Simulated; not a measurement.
# S8K4Ni8Se, a composed functional +U: a self-consistent calculation at fixed positions

Program: an electronic-structure code (development build), plane waves with its own PAW datasets. The cell is a crystal's, with a point defect. It was generated, and needn't be a real material.

## Input

Lengths are in Å, energies in eV and positions fractional. Keys for the starting density, mixing and convergence are left out.

```yaml
crystal:
  lattice:
    - [-1.939933, 1.938579, 6.572246]
    - [7.789763, -0.007626, 0.011127]
    - [-0.007626, 7.747198, -0.00015]
  atoms:
    - { symbol: S, position: [0.713388, 0.165148, 0.319272] }
    - { symbol: S, position: [0.716975, 0.677956, 0.321021] }
    - { symbol: S, position: [0.734992, 0.184483, 0.815163] }
    - { symbol: S, position: [0.708391, 0.67469, 0.81607] }
    - { symbol: S, position: [0.273238, 0.311217, 0.176457] }
    - { symbol: S, position: [0.271723, 0.827542, 0.192287] }
    - { symbol: S, position: [0.276896, 0.326971, 0.690269] }
    - { symbol: S, position: [0.281396, 0.816476, 0.683313] }
    - { symbol: K, position: [0.997795, 0.996888, 0.990943] }
    - { symbol: K, position: [0.016873, 0.498282, 0.987408] }
    - { symbol: K, position: [0.004282, 0.000173, 0.511329] }
    - { symbol: K, position: [0.008774, 0.503584, 0.490899] }
    - { symbol: Ni, position: [0.501597, 0.115795, 0.630402] }
    - { symbol: Ni, position: [0.504834, 0.640211, 0.623469] }
    - { symbol: Ni, position: [0.510487, 0.114398, 0.135657] }
    - { symbol: Ni, position: [0.497518, 0.628749, 0.135659] }
    - { symbol: Ni, position: [0.487204, 0.359019, 0.871355] }
    - { symbol: Ni, position: [0.509133, 0.890624, 0.875734] }
    - { symbol: Ni, position: [0.513482, 0.380525, 0.367781] }
    - { symbol: Ni, position: [0.508089, 0.889667, 0.37629] }
    - { symbol: Se, position: [0.53364, 0.387507, 0.112666] }
kpoints:
  mp_grid: { grid: [3, 3, 3], shift: [0.0, 0.5, 0.0] }
magnetization:
  spin_polarized: false
scf:
  occupations: { method: fermi_dirac }
  lower_state_search: "off"
hamiltonian:
  pseudopotentials: { kind: paw }
  xc: { exchange: { rpw86: 0.65, b88: 0.35 }, correlation: pbe }
  hubbard:
    projectors: all-electron-ortho-atomic
    sites: [{ species: Ni, l: d, u_eff: 4.88 }]
basis:
  ecutwfc: 420
```

## Result

- Free energy: -65865.1785 eV per cell, -3136.4371 eV per atom (its zero depends on the PAW datasets)
- Energy extrapolated to zero smearing: -65864.8906 eV per cell
- Valence electrons: 244
- k-points at the start of the run: 14
- Spin: not polarised

Electrons near each atom are the smooth valence density's integral over a sphere (radii in Å: S 1.32, K 1.40, Ni 1.38, Se 1.40). The spheres may overlap, only waves up to 11 Å⁻¹ are summed, and the values aren't ionic charges.

| Atom | Electrons |
|---|---|
| S 1 | 5.41 |
| S 2 | 5.33 |
| S 3 | 5.31 |
| S 4 | 5.30 |
| S 5 | 6.53 |
| S 6 | 5.32 |
| S 7 | 5.32 |
| S 8 | 5.31 |
| K 9 | 7.87 |
| K 10 | 7.89 |
| K 11 | 7.87 |
| K 12 | 7.87 |
| Ni 13 | 17.58 |
| Ni 14 | 17.64 |
| Ni 15 | 18.14 |
| Ni 16 | 18.20 |
| Ni 17 | 18.25 |
| Ni 18 | 17.56 |
| Ni 19 | 18.26 |
| Ni 20 | 17.74 |
| Se 21 | 17.75 |

Eigenvalues of the Hubbard occupation matrices (for one spin):

- Ni 13 3d: 0.78 0.88 0.93 0.95 0.96
- Ni 14 3d: 0.79 0.82 0.93 0.97 0.97
- Ni 15 3d: 0.75 0.91 0.94 0.96 0.97
- Ni 16 3d: 0.73 0.92 0.95 0.96 0.97
- Ni 17 3d: 0.72 0.92 0.95 0.96 0.97
- Ni 18 3d: 0.76 0.89 0.94 0.95 0.96
- Ni 19 3d: 0.75 0.91 0.95 0.96 0.97
- Ni 20 3d: 0.79 0.87 0.93 0.94 0.96

Long-wave Fourier components of the smooth valence density, as its integral over the cell times exp(-iG·r), in electrons:

| h k l | d, Å | Re | Im |
|---|---|---|---|
| 0 1 0 | 7.475 | -4.92 | -9.50 |
| 0 0 1 | 7.431 | 9.93 | -9.60 |
| 1 0 0 | 6.575 | -126 | 4.98 |
| 1 -1 0 | 5.815 | 3.56 | -7.81 |
| 1 0 1 | 5.805 | -5.12 | 11.6 |
| 0 1 1 | 5.488 | -12.2 | -1.37 |
| 0 1 -1 | 5.077 | -2.81 | -18.2 |
| 1 -1 1 | 5.069 | -0.98 | -12.1 |
| 1 1 0 | 4.365 | 5.61 | 8.79 |
| 1 0 -1 | 4.352 | -12.0 | -10.5 |
| 1 1 1 | 4.217 | 10.3 | -1.49 |
| 1 -1 -1 | 4.209 | 13.9 | -2.97 |
| 0 2 0 | 3.737 | 12.3 | 11.4 |
| 1 -2 0 | 3.732 | 1.95 | 11.4 |

This state isn't known to be the ground state.
